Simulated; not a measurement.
# CB2TbNi2, r2SCAN: a self-consistent calculation at fixed positions

Program: an electronic-structure code (development build), plane waves with its own PAW datasets. The cell is strained, with displaced atoms. It was generated, and needn't be a real material.

## Input

Lengths are in Å, energies in eV and positions fractional. Keys for the starting density, mixing and convergence are left out.

```yaml
crystal:
  lattice:
    - [0.057142, 3.732882, 0.170473]
    - [3.612496, 0.057142, 0.076142]
    - [1.722691, 1.643971, -5.041083]
  atoms:
    - { symbol: C, position: [0.998557, 0.018852, 0.99815] }
    - { symbol: B, position: [0.147366, 0.140307, 0.706321] }
    - { symbol: B, position: [0.877599, 0.867507, 0.291068] }
    - { symbol: Tb, position: [0.524085, 0.521722, 0.985038] }
    - { symbol: Ni, position: [0.741788, 0.259654, 0.500346] }
    - { symbol: Ni, position: [0.24348, 0.739085, 0.500315] }
kpoints:
  mp_grid: { grid: [5, 5, 4], shift: [0.5, 0.5, 0.5] }
magnetization:
  spin_polarized: true
scf:
  occupations: { method: fermi_dirac }
hamiltonian:
  pseudopotentials: { kind: paw }
  xc: r2scan
basis:
  ecutwfc: 500
```

## Result

- Free energy: -22215.1593 eV per cell, -3702.5266 eV per atom (its zero depends on the PAW datasets)
- Energy extrapolated to zero smearing: -22215.1168 eV per cell
- Valence electrons: 65
- k-points at the start of the run: 50
- Spin: collinear
- Total spin moment of the cell: about 6.1 μB

Electrons near each atom are the smooth valence density's integral over a sphere (radii in Å: C 1.06, B 1.15, Tb 1.40, Ni 1.38). The spheres may overlap, only waves up to 11 Å⁻¹ are summed, and the values aren't ionic charges. The spin moments are the program's own, from other spheres that don't overlap.

| Atom | Electrons | Spin moment, μB |
|---|---|---|
| C 1 | 4.20 | -0.02 |
| B 2 | 3.28 | 0.00 |
| B 3 | 3.29 | 0.00 |
| Tb 4 | 16.75 | 5.92 |
| Ni 5 | 18.06 | 0.08 |
| Ni 6 | 18.10 | 0.07 |

Long-wave Fourier components of the smooth valence density, as its integral over the cell times exp(-iG·r), in electrons:

| h k l | d, Å | Re | Im |
|---|---|---|---|
| 0 0 1 | 5.144 | -14.9 | 1.56 |
| 1 0 0 | 3.607 | -7.89 | 1.81 |
| 0 1 0 | 3.450 | -9.55 | 1.35 |
| 1 0 1 | 3.398 | -7.89 | 0.66 |
| 0 1 1 | 3.363 | -6.15 | 0.22 |
| 1 0 -1 | 2.647 | -9.79 | 2.71 |
| 1 1 1 | 2.627 | -11.0 | -3.64 |
| 0 0 2 | 2.572 | 35.2 | 1.79 |
| 1 -1 0 | 2.554 | -10.9 | -1.07 |
| 0 1 -1 | 2.538 | -7.93 | 2.08 |
| 0 1 2 | 2.437 | -11.0 | -0.66 |
| 1 1 0 | 2.436 | 35.0 | -1.66 |
| 1 0 2 | 2.412 | -9.39 | -0.17 |
| 1 -1 -1 | 2.321 | 33.7 | 0.29 |

This state isn't known to be the ground state. An open f shell has many self-consistent states, and a run often ends in a higher one.
